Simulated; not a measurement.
# Pd2ErGe2, a composed functional: a self-consistent calculation at fixed positions

Program: an electronic-structure code (development build), plane waves with its own PAW datasets. The cell is a known structure type with other elements put in, then strained and with its atoms displaced. It was generated, and needn't be a real material.

## Input

Lengths are in Å, energies in eV and positions fractional. Keys for the starting density, mixing and convergence are left out.

```yaml
crystal:
  lattice:
    - [-0.004538, 4.245608, -0.035548]
    - [4.159135, -0.004538, -0.025826]
    - [2.108242, 2.163127, -5.137793]
  atoms:
    - { symbol: Pd, position: [0.749956, 0.244026, 0.49432] }
    - { symbol: Pd, position: [0.251184, 0.77788, 0.487159] }
    - { symbol: Er, position: [0.998529, 0.958917, 0.003908] }
    - { symbol: Ge, position: [0.361209, 0.411222, 0.209616] }
    - { symbol: Ge, position: [0.593885, 0.601282, 0.783879] }
kpoints:
  mp_grid: { grid: [5, 5, 4], shift: [0.5, 0.0, 0.5] }
magnetization:
  spin_polarized: false
scf:
  occupations: { method: fermi_dirac, width: 0.1289 }
  lower_state_search: "off"
hamiltonian:
  pseudopotentials: { kind: paw }
  xc:
    exchange: { pbe: { weight: 1.0, kappa: 0.663, mu: 0.2266 } }
    correlation: pbesol
basis:
  ecutwfc: 420
```

## Result

- Free energy: -34677.6170 eV per cell, -6935.5234 eV per atom (its zero depends on the PAW datasets)
- Energy extrapolated to zero smearing: -34677.1922 eV per cell
- Valence electrons: 86
- k-points at the start of the run: 50
- Spin: not polarised

Electrons near each atom are the smooth valence density's integral over a sphere (radii in Å: Pd 1.40, Er 1.40, Ge 1.40). The spheres may overlap, only waves up to 11 Å⁻¹ are summed, and the values aren't ionic charges.

| Atom | Electrons |
|---|---|
| Pd 1 | 17.46 |
| Pd 2 | 17.46 |
| Er 3 | 19.99 |
| Ge 4 | 13.47 |
| Ge 5 | 13.38 |

Long-wave Fourier components of the smooth valence density, as its integral over the cell times exp(-iG·r), in electrons:

| h k l | d, Å | Re | Im |
|---|---|---|---|
| 0 0 1 | 5.106 | -6.49 | -2.13 |
| 1 0 1 | 3.943 | -1.63 | -3.23 |
| 1 0 0 | 3.897 | 0.41 | -2.16 |
| 0 1 1 | 3.868 | -2.27 | 4.23 |
| 0 1 0 | 3.835 | 0.90 | 4.79 |
| 1 -1 0 | 2.974 | 9.79 | -1.64 |
| 1 1 1 | 2.967 | 10.1 | 6.16 |
| 1 0 2 | 2.678 | 20.7 | 0.73 |
| 0 1 2 | 2.650 | 23.0 | 2.85 |
| 1 0 -1 | 2.634 | 22.2 | 1.43 |
| 0 1 -1 | 2.619 | 16.3 | 3.66 |
| 1 1 2 | 2.589 | 37.0 | 4.28 |
| 1 -1 1 | 2.573 | 38.7 | 0.22 |
| 1 -1 -1 | 2.567 | 34.6 | -2.48 |

This state isn't known to be the ground state.
